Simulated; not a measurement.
# Er6Sb6, r2SCAN: a self-consistent calculation at fixed positions

Program: an electronic-structure code (development build), plane waves with its own PAW datasets. The cell is a known structure type with other elements put in, at an estimated volume. It was generated, and needn't be a real material.

## Input

Lengths are in Å, energies in eV and positions fractional. Keys for the starting density, mixing and convergence are left out.

```yaml
crystal:
  lattice:
    - [8.205935, 0.0, 0.0]
    - [-4.102968, 7.106551, 0.0]
    - [0.0, 0.0, 6.183169]
  atoms:
    - { symbol: Er, position: [0.645, 0.0, 0.5] }
    - { symbol: Er, position: [0.355, 0.355, 0.5] }
    - { symbol: Er, position: [0.0, 0.645, 0.5] }
    - { symbol: Sb, position: [0.0, 0.0, 0.29] }
    - { symbol: Sb, position: [0.0, 0.0, 0.71] }
    - { symbol: Sb, position: [0.3333, 0.6667, 0.21] }
    - { symbol: Sb, position: [0.3334, 0.6667, 0.79] }
    - { symbol: Sb, position: [0.6667, 0.3333, 0.21] }
    - { symbol: Sb, position: [0.6667, 0.3334, 0.79] }
    - { symbol: Er, position: [0.31, 0.0, 0.0] }
    - { symbol: Er, position: [0.69, 0.69, 0.0] }
    - { symbol: Er, position: [0.0, 0.31, 0.0] }
kpoints:
  mp_grid: { grid: [3, 3, 3], shift: [0.0, 0.0, 0.5] }
magnetization:
  spin_polarized: false
scf:
  occupations: { method: fermi_dirac, width: 0.021 }
hamiltonian:
  pseudopotentials: { kind: paw }
  xc: r2scan
basis:
  ecutwfc: 500
```

## Result

- Free energy: -111585.0620 eV per cell, -9298.7552 eV per atom (its zero depends on the PAW datasets)
- Energy extrapolated to zero smearing: -111584.8870 eV per cell
- Valence electrons: 222
- k-points at the start of the run: 10
- Spin: not polarised

Electrons near each atom are the smooth valence density's integral over a sphere (radii in Å: Er 1.40, Sb 1.40). The spheres may overlap, only waves up to 11 Å⁻¹ are summed, and the values aren't ionic charges.

| Atom | Electrons |
|---|---|
| Er 1 | 19.93 |
| Er 2 | 19.93 |
| Er 3 | 19.93 |
| Sb 4 | 13.39 |
| Sb 5 | 13.39 |
| Sb 6 | 13.39 |
| Sb 7 | 13.39 |
| Sb 8 | 13.39 |
| Sb 9 | 13.39 |
| Er 10 | 19.98 |
| Er 11 | 19.98 |
| Er 12 | 19.98 |

Long-wave Fourier components of the smooth valence density, as its integral over the cell times exp(-iG·r), in electrons:

| h k l | d, Å | Re | Im |
|---|---|---|---|
| 0 1 0 | 7.106 | 0.76 | 0.00 |
| 1 0 0 | 7.106 | 0.76 | 0.00 |
| 1 -1 0 | 7.106 | 0.76 | 0.00 |
| 0 0 1 | 6.183 | 6.49 | 0.00 |
| 0 1 1 | 4.665 | -2.88 | -0.01 |
| 0 1 -1 | 4.665 | -2.87 | 0.01 |
| 1 0 1 | 4.665 | -2.88 | -0.01 |
| 1 0 -1 | 4.665 | -2.87 | 0.01 |
| 1 -1 1 | 4.665 | -2.88 | 0.01 |
| 1 -1 -1 | 4.665 | -2.88 | -0.01 |
| 1 1 0 | 4.103 | 16.2 | 0.03 |
| 1 -2 0 | 4.103 | 16.2 | 0.05 |
| 2 -1 0 | 4.103 | 16.2 | -0.05 |
| 0 2 0 | 3.553 | 0.70 | 0.01 |

This state isn't known to be the ground state.
